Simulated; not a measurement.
# RbAu4Sb3, a composed functional: a self-consistent calculation at fixed positions

Program: an electronic-structure code (development build), plane waves with its own PAW datasets. The cell is a known structure type with other elements put in, at an estimated volume. It was generated, and needn't be a real material.

## Input

Lengths are in Å, energies in eV and positions fractional. Keys for the starting density, mixing and convergence are left out.

```yaml
crystal:
  lattice:
    - [4.482316, 0.0, 0.0]
    - [0.0, 4.482316, 0.0]
    - [0.0, 0.0, 11.126812]
  atoms:
    - { symbol: Rb, position: [0.0, 0.0, 0.5] }
    - { symbol: Au, position: [0.0, 0.5, 0.15912] }
    - { symbol: Au, position: [0.5, 0.0, 0.15912] }
    - { symbol: Au, position: [0.0, 0.5, 0.84088] }
    - { symbol: Au, position: [0.5, 0.0, 0.84088] }
    - { symbol: Sb, position: [0.5, 0.5, 0.29233] }
    - { symbol: Sb, position: [0.5, 0.5, 0.70767] }
    - { symbol: Sb, position: [0.0, 0.0, 0.0] }
kpoints:
  mp_grid: { grid: [4, 4, 2], shift: [0.5, 0.5, 0.0] }
magnetization:
  spin_polarized: false
scf:
  occupations: { method: fermi_dirac }
  lower_state_search: "off"
hamiltonian:
  pseudopotentials: { kind: paw }
  xc:
    exchange: { pbe: { weight: 1.0, kappa: 0.63, mu: 0.1559 } }
    correlation: lda
basis:
  ecutwfc: 420
```

## Result

- Free energy: -75261.1878 eV per cell, -9407.6485 eV per atom (its zero depends on the PAW datasets)
- Energy extrapolated to zero smearing: -75261.1080 eV per cell
- Valence electrons: 130
- k-points at the start of the run: 6
- Spin: not polarised

Electrons near each atom are the smooth valence density's integral over a sphere (radii in Å: Rb 1.40, Au 1.40, Sb 1.40). The spheres may overlap, only waves up to 11 Å⁻¹ are summed, and the values aren't ionic charges.

| Atom | Electrons |
|---|---|
| Rb 1 | 7.44 |
| Au 2 | 17.91 |
| Au 3 | 17.91 |
| Au 4 | 17.91 |
| Au 5 | 17.91 |
| Sb 6 | 13.22 |
| Sb 7 | 13.22 |
| Sb 8 | 13.11 |

Long-wave Fourier components of the smooth valence density, as its integral over the cell times exp(-iG·r), in electrons:

| h k l | d, Å | Re | Im |
|---|---|---|---|
| 0 0 1 | 11.127 | 38.0 | 0.00 |
| 0 0 2 | 5.563 | -29.6 | 0.00 |
| 0 1 0 | 4.482 | -5.57 | 0.00 |
| 1 0 0 | 4.482 | -5.57 | 0.00 |
| 0 1 1 | 4.158 | 11.2 | 0.00 |
| 0 1 -1 | 4.158 | 11.2 | 0.00 |
| 1 0 1 | 4.158 | 11.2 | 0.00 |
| 1 0 -1 | 4.158 | 11.2 | 0.00 |
| 0 0 3 | 3.709 | -34.2 | 0.00 |
| 0 1 2 | 3.490 | 31.8 | 0.00 |
| 0 1 -2 | 3.490 | 31.8 | 0.00 |
| 1 0 2 | 3.490 | 31.8 | 0.00 |
| 1 0 -2 | 3.490 | 31.8 | 0.00 |
| 1 1 0 | 3.170 | -16.8 | 0.00 |

This state isn't known to be the ground state.
